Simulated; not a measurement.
# Mg4Sr2B4, BLYP: a self-consistent calculation at fixed positions

Program: an electronic-structure code (development build), plane waves with its own PAW datasets. The cell is a known structure type with other elements put in, at an estimated volume. It was generated, and needn't be a real material.

## Input

Lengths are in Å, energies in eV and positions fractional. Keys for the starting density, mixing and convergence are left out.

```yaml
crystal:
  lattice:
    - [0.0, 4.869859, 3.103052]
    - [0.0, -4.869859, 3.103052]
    - [5.529432, 0.0, -3.103052]
  atoms:
    - { symbol: Mg, position: [0.3699, 0.3699, 0.7398] }
    - { symbol: Mg, position: [0.6301, 0.6301, 0.2602] }
    - { symbol: Mg, position: [0.3801, 0.8801, 0.7602] }
    - { symbol: Mg, position: [0.1199, 0.6199, 0.2398] }
    - { symbol: Sr, position: [0.0, 0.0, 0.0] }
    - { symbol: Sr, position: [0.75, 0.25, 0.5] }
    - { symbol: B, position: [0.328, 0.672, 0.0] }
    - { symbol: B, position: [0.672, 0.328, 0.0] }
    - { symbol: B, position: [0.422, 0.578, 0.5] }
    - { symbol: B, position: [0.078, 0.922, 0.5] }
kpoints:
  mp_grid: { grid: [4, 4, 3], shift: [0.0, 0.0, 0.5] }
magnetization:
  spin_polarized: false
scf:
  occupations: { method: fermi_dirac }
  lower_state_search: "off"
hamiltonian:
  pseudopotentials: { kind: paw }
  xc: blyp
basis:
  ecutwfc: 420
```

## Result

- Free energy: -15439.1786 eV per cell, -1543.9179 eV per atom (its zero depends on the PAW datasets)
- Energy extrapolated to zero smearing: -15439.0777 eV per cell
- Valence electrons: 72
- k-points at the start of the run: 17
- Spin: not polarised

Electrons near each atom are the smooth valence density's integral over a sphere (radii in Å: Mg 1.40, Sr 1.40, B 1.15). The spheres may overlap, only waves up to 11 Å⁻¹ are summed, and the values aren't ionic charges.

| Atom | Electrons |
|---|---|
| Mg 1 | 9.57 |
| Mg 2 | 9.57 |
| Mg 3 | 9.57 |
| Mg 4 | 9.57 |
| Sr 5 | 8.08 |
| Sr 6 | 8.08 |
| B 7 | 2.66 |
| B 8 | 2.66 |
| B 9 | 2.66 |
| B 10 | 2.66 |

Long-wave Fourier components of the smooth valence density, as its integral over the cell times exp(-iG·r), in electrons:

| h k l | d, Å | Re | Im |
|---|---|---|---|
| 0 1 0 | 4.731 | -6.84 | 6.84 |
| 0 1 -1 | 4.731 | -6.83 | -6.83 |
| 1 0 0 | 4.731 | -6.84 | -6.84 |
| 1 0 -1 | 4.731 | -6.83 | 6.83 |
| 1 -1 1 | 3.655 | 5.10 | 0.00 |
| 1 -1 -1 | 3.655 | 5.10 | 0.00 |
| 0 1 1 | 3.014 | 14.3 | 14.3 |
| 0 1 -2 | 3.014 | 14.3 | -14.3 |
| 1 0 1 | 3.014 | 14.3 | -14.3 |
| 1 0 -2 | 3.014 | 14.3 | 14.3 |
| 1 -2 0 | 2.784 | -2.67 | 2.67 |
| 1 -2 1 | 2.784 | -2.67 | -2.67 |
| 2 -1 0 | 2.784 | -2.67 | 2.67 |
| 2 -1 -1 | 2.784 | -2.67 | -2.67 |

This state isn't known to be the ground state.
